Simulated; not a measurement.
# Ag4P4Eu4, r2SCAN +U: a self-consistent calculation at fixed positions

Program: an electronic-structure code (development build), plane waves with its own PAW datasets. The cell is a slab in vacuum. It was generated, and needn't be a real material.

## Input

Lengths are in Å, energies in eV and positions fractional. Keys for the starting density, mixing and convergence are left out.

```yaml
crystal:
  lattice:
    - [8.12038, 0.0, 0.0]
    - [-0.105762, -4.34407, 0.0]
    - [0.0, 0.0, 23.71799393]
  atoms:
    - { symbol: Ag, position: [0.781113, 0.766405, 0.46621945] }
    - { symbol: Ag, position: [0.733977, 0.358584, 0.64162231] }
    - { symbol: Ag, position: [0.263391, 0.788358, 0.36188327] }
    - { symbol: Ag, position: [0.261858, 0.305967, 0.52916938] }
    - { symbol: P, position: [0.2606, 0.8295, 0.47484537] }
    - { symbol: P, position: [0.237076, 0.388105, 0.63663357] }
    - { symbol: P, position: [0.763907, 0.735984, 0.3583777] }
    - { symbol: P, position: [0.738898, 0.291728, 0.52658438] }
    - { symbol: Eu, position: [0.982715, 0.238804, 0.41801234] }
    - { symbol: Eu, position: [0.979368, 0.818201, 0.58339787] }
    - { symbol: Eu, position: [0.503978, 0.333204, 0.41502496] }
    - { symbol: Eu, position: [0.466508, 0.823999, 0.58971783] }
kpoints:
  mp_grid: { grid: [3, 4, 1], shift: [0.5, 0.5, 0.0] }
magnetization:
  spin_polarized: false
scf:
  occupations: { method: fermi_dirac }
hamiltonian:
  pseudopotentials: { kind: paw }
  xc: r2scan
  hubbard:
    projectors: all-electron-ortho-atomic
    sites: [{ species: Eu, l: f, u_eff: 3.71 }]
efield:
  axis: 3
  dipole_correction: true
  amplitude: 0.223
basis:
  ecutwfc: 500
```

## Result

- Free energy: -68544.6542 eV per cell, -5712.0545 eV per atom (its zero depends on the PAW datasets)
- Energy extrapolated to zero smearing: -68544.4555 eV per cell
- Valence electrons: 164
- k-points at the start of the run: 6
- Spin: not polarised

Electrons near each atom are the smooth valence density's integral over a sphere (radii in Å: Ag 1.40, P 1.39, Eu 1.40). The spheres may overlap, only waves up to 11 Å⁻¹ are summed, and the values aren't ionic charges.

| Atom | Electrons |
|---|---|
| Ag 1 | 18.25 |
| Ag 2 | 17.98 |
| Ag 3 | 17.99 |
| Ag 4 | 18.24 |
| P 5 | 4.48 |
| P 6 | 4.29 |
| P 7 | 4.24 |
| P 8 | 4.41 |
| Eu 9 | 14.57 |
| Eu 10 | 14.53 |
| Eu 11 | 14.54 |
| Eu 12 | 14.56 |

Eigenvalues of the Hubbard occupation matrices (for one spin):

- Eu 9 4f: 0.00 0.01 0.01 0.16 1.00 1.00 1.00
- Eu 10 4f: 0.00 0.00 0.01 0.18 1.00 1.00 1.00
- Eu 11 4f: 0.00 0.01 0.01 0.17 1.00 1.00 1.00
- Eu 12 4f: 0.00 0.01 0.01 0.14 1.00 1.00 1.00

Long-wave Fourier components of the smooth valence density, as the integral over the cell of the density times exp(-iG·r), in electrons:

| h k l | d, Å | Re | Im |
|---|---|---|---|
| 0 0 1 | 23.718 | -135 | 0.15 |
| 0 0 2 | 11.859 | 65.4 | 0.47 |
| 1 0 0 | 8.118 | -0.86 | 0.51 |
| 0 0 3 | 7.906 | 3.45 | -1.90 |
| 1 0 1 | 7.681 | -13.6 | -1.33 |
| 1 0 -1 | 7.681 | 12.7 | 1.39 |
| 1 0 2 | 6.699 | 15.5 | 1.13 |
| 1 0 -2 | 6.699 | -8.89 | -3.20 |
| 0 0 4 | 5.929 | -39.0 | 3.35 |
| 1 0 3 | 5.664 | -0.05 | -0.88 |
| 1 0 -3 | 5.664 | -11.2 | 3.68 |
| 1 0 4 | 4.788 | -24.2 | 1.19 |
| 1 0 -4 | 4.788 | 35.1 | -2.88 |
| 0 0 5 | 4.744 | 36.0 | -3.79 |

This state isn't known to be the ground state. Spin polarisation was switched off, and a magnetic state may lie much lower.
